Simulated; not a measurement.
# Al4Ge4Nd2, PBE: a self-consistent calculation at fixed positions

Program: an electronic-structure code (development build), plane waves with its own PAW datasets. The cell is a crystal's, with a point defect. It was generated, and needn't be a real material.

## Input

Lengths are in Å, energies in eV and positions fractional. Keys for the starting density, mixing and convergence are left out.

```yaml
crystal:
  lattice:
    - [6.181999, 3.662635, 0.000766]
    - [-1.997546, 3.553308, 0.027018]
    - [2.071219, 3.645771, 6.757679]
  atoms:
    - { symbol: Al, position: [0.063039, 0.425579, 0.270886] }
    - { symbol: Ge, position: [0.553722, 0.814335, 0.259892] }
    - { symbol: Ge, position: [0.479049, 0.136747, 0.726513] }
    - { symbol: Ge, position: [0.964633, 0.613475, 0.742222] }
    - { symbol: Al, position: [0.323147, 0.616851, 0.660172] }
    - { symbol: Ge, position: [0.831679, 0.20998, 0.667292] }
    - { symbol: Al, position: [0.180477, 0.757405, 0.338159] }
    - { symbol: Al, position: [0.665607, 0.266322, 0.334173] }
    - { symbol: Nd, position: [0.980262, 0.021025, 0.976111] }
    - { symbol: Nd, position: [0.50304, 0.576869, 0.98682] }
kpoints:
  mp_grid: { grid: [3, 5, 3], shift: [0.5, 0.5, 0.0] }
magnetization:
  spin_polarized: false
scf:
  occupations: { method: fermi_dirac }
  lower_state_search: "off"
hamiltonian:
  pseudopotentials: { kind: paw }
  xc: pbe
basis:
  ecutwfc: 420
```

## Result

- Free energy: -33986.8343 eV per cell, -3398.6834 eV per atom (its zero depends on the PAW datasets)
- Energy extrapolated to zero smearing: -33986.2596 eV per cell
- Valence electrons: 96
- k-points at the start of the run: 23
- Spin: not polarised

Electrons near each atom are the smooth valence density's integral over a sphere (radii in Å: Al 1.40, Ge 1.40, Nd 1.40). The spheres may overlap, only waves up to 11 Å⁻¹ are summed, and the values aren't ionic charges.

| Atom | Electrons |
|---|---|
| Al 1 | 2.51 |
| Ge 2 | 13.42 |
| Ge 3 | 13.37 |
| Ge 4 | 13.49 |
| Al 5 | 2.30 |
| Ge 6 | 13.23 |
| Al 7 | 2.47 |
| Al 8 | 2.24 |
| Nd 9 | 11.73 |
| Nd 10 | 11.75 |

Long-wave Fourier components of the smooth valence density, as its integral over the cell times exp(-iG·r), in electrons:

| h k l | d, Å | Re | Im |
|---|---|---|---|
| 0 0 1 | 6.743 | 10.0 | 22.4 |
| 1 0 0 | 6.340 | -5.16 | 15.2 |
| 1 0 1 | 6.340 | -7.03 | 12.6 |
| 0 1 1 | 3.915 | 18.4 | 6.02 |
| 0 1 0 | 3.887 | 4.85 | 1.52 |
| 1 0 -1 | 3.811 | 4.52 | -17.1 |
| 1 0 2 | 3.811 | 12.8 | -9.36 |
| 2 0 1 | 3.592 | -8.16 | 5.80 |
| 1 1 1 | 3.579 | -6.17 | -3.10 |
| 1 -1 0 | 3.510 | -8.11 | 6.73 |
| 0 0 2 | 3.372 | -23.0 | -7.18 |
| 1 1 2 | 3.177 | 31.8 | -8.99 |
| 2 0 0 | 3.170 | 34.4 | 9.64 |
| 2 0 2 | 3.170 | 0.27 | 2.04 |

This state isn't known to be the ground state.
